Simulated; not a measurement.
# Ag4O4Ni2, r2SCAN: a self-consistent calculation at fixed positions

Program: an electronic-structure code (development build), plane waves with its own PAW datasets. The cell matches entry 1528977 of the Crystallography Open Database, at 1.019 times its volume per atom.

## Input

Lengths are in Å, energies in eV and positions fractional. Keys for the starting density, mixing and convergence are left out.

```yaml
crystal:
  lattice:
    - [1.46674509, 0.84682653, 8.08188671]
    - [-1.46674509, 0.84682653, 8.08188671]
    - [0.0, -3.38730611, 16.16377343]
  atoms:
    - { symbol: Ag, position: [0.2137, 0.2137, 0.10685], spin: 0.0 }
    - { symbol: Ag, position: [0.2137, 0.2137, 0.60685], spin: 0.0 }
    - { symbol: Ag, position: [0.7863, 0.7863, 0.39315], spin: 0.0 }
    - { symbol: Ag, position: [0.7863, 0.7863, 0.89315], spin: 0.0 }
    - { symbol: O, position: [0.3762, 0.3762, 0.1881], spin: 0.0 }
    - { symbol: O, position: [0.3762, 0.3762, 0.6881], spin: 0.0 }
    - { symbol: O, position: [0.6238, 0.6238, 0.3119], spin: 0.0 }
    - { symbol: O, position: [0.6238, 0.6238, 0.8119], spin: 0.0 }
    - { symbol: Ni, position: [0.0, 0.0, 0.0], spin: 2.0 }
    - { symbol: Ni, position: [0.0, 0.0, 0.5], spin: -2.0 }
kpoints:
  mp_grid: { grid: [7, 7, 4], shift: [0.5, 0.5, 0.0] }
magnetization:
  spin_polarized: true
scf:
  occupations: { method: fermi_dirac }
hamiltonian:
  pseudopotentials: { kind: paw }
  xc: r2scan
basis:
  ecutwfc: 500
```

## Result

- Free energy: -44376.3619 eV per cell, -4437.6362 eV per atom (its zero depends on the PAW datasets)
- Energy extrapolated to zero smearing: -44376.2875 eV per cell
- Valence electrons: 136
- k-points at the start of the run: 60
- Spin: collinear
- Total spin moment of the cell: about 0.0 μB

Electrons near each atom are the smooth valence density's integral over a sphere (radii in Å: Ag 1.40, O 0.95, Ni 1.38). The spheres may overlap, only waves up to 11 Å⁻¹ are summed, and the values aren't ionic charges. The spin moments are the program's own, from other spheres that don't overlap.

| Atom | Electrons | Spin moment, μB |
|---|---|---|
| Ag 1 | 18.01 | 0.01 |
| Ag 2 | 18.01 | -0.01 |
| Ag 3 | 18.01 | -0.01 |
| Ag 4 | 18.01 | 0.01 |
| O 5 | 5.64 | 0.00 |
| O 6 | 5.64 | 0.00 |
| O 7 | 5.64 | 0.00 |
| O 8 | 5.64 | 0.00 |
| Ni 9 | 18.14 | 1.08 |
| Ni 10 | 18.14 | -1.08 |

Long-wave Fourier components of the smooth valence density, as its integral over the cell times exp(-iG·r), in electrons:

| h k l | d, Å | Re | Im |
|---|---|---|---|
| 1 1 2 | 8.082 | 5.17 | 0.00 |
| 2 2 4 | 4.041 | 17.4 | 0.00 |
| 3 3 6 | 2.694 | 54.0 | 0.00 |
| 0 0 2 | 2.527 | 23.4 | 0.00 |
| 0 1 0 | 2.527 | 23.4 | 0.00 |
| 1 0 0 | 2.527 | 23.4 | 0.00 |
| 1 1 0 | 2.486 | -14.2 | 0.00 |
| 1 0 2 | 2.486 | -14.2 | 0.00 |
| 0 1 2 | 2.486 | -14.2 | 0.00 |
| 1 1 4 | 2.343 | 33.8 | 0.00 |
| 2 1 2 | 2.343 | 33.8 | 0.00 |
| 1 2 2 | 2.343 | 33.8 | 0.00 |
| 2 2 2 | 2.250 | 68.5 | 0.00 |
| 2 1 4 | 2.250 | 68.5 | 0.00 |

This state isn't known to be the ground state.
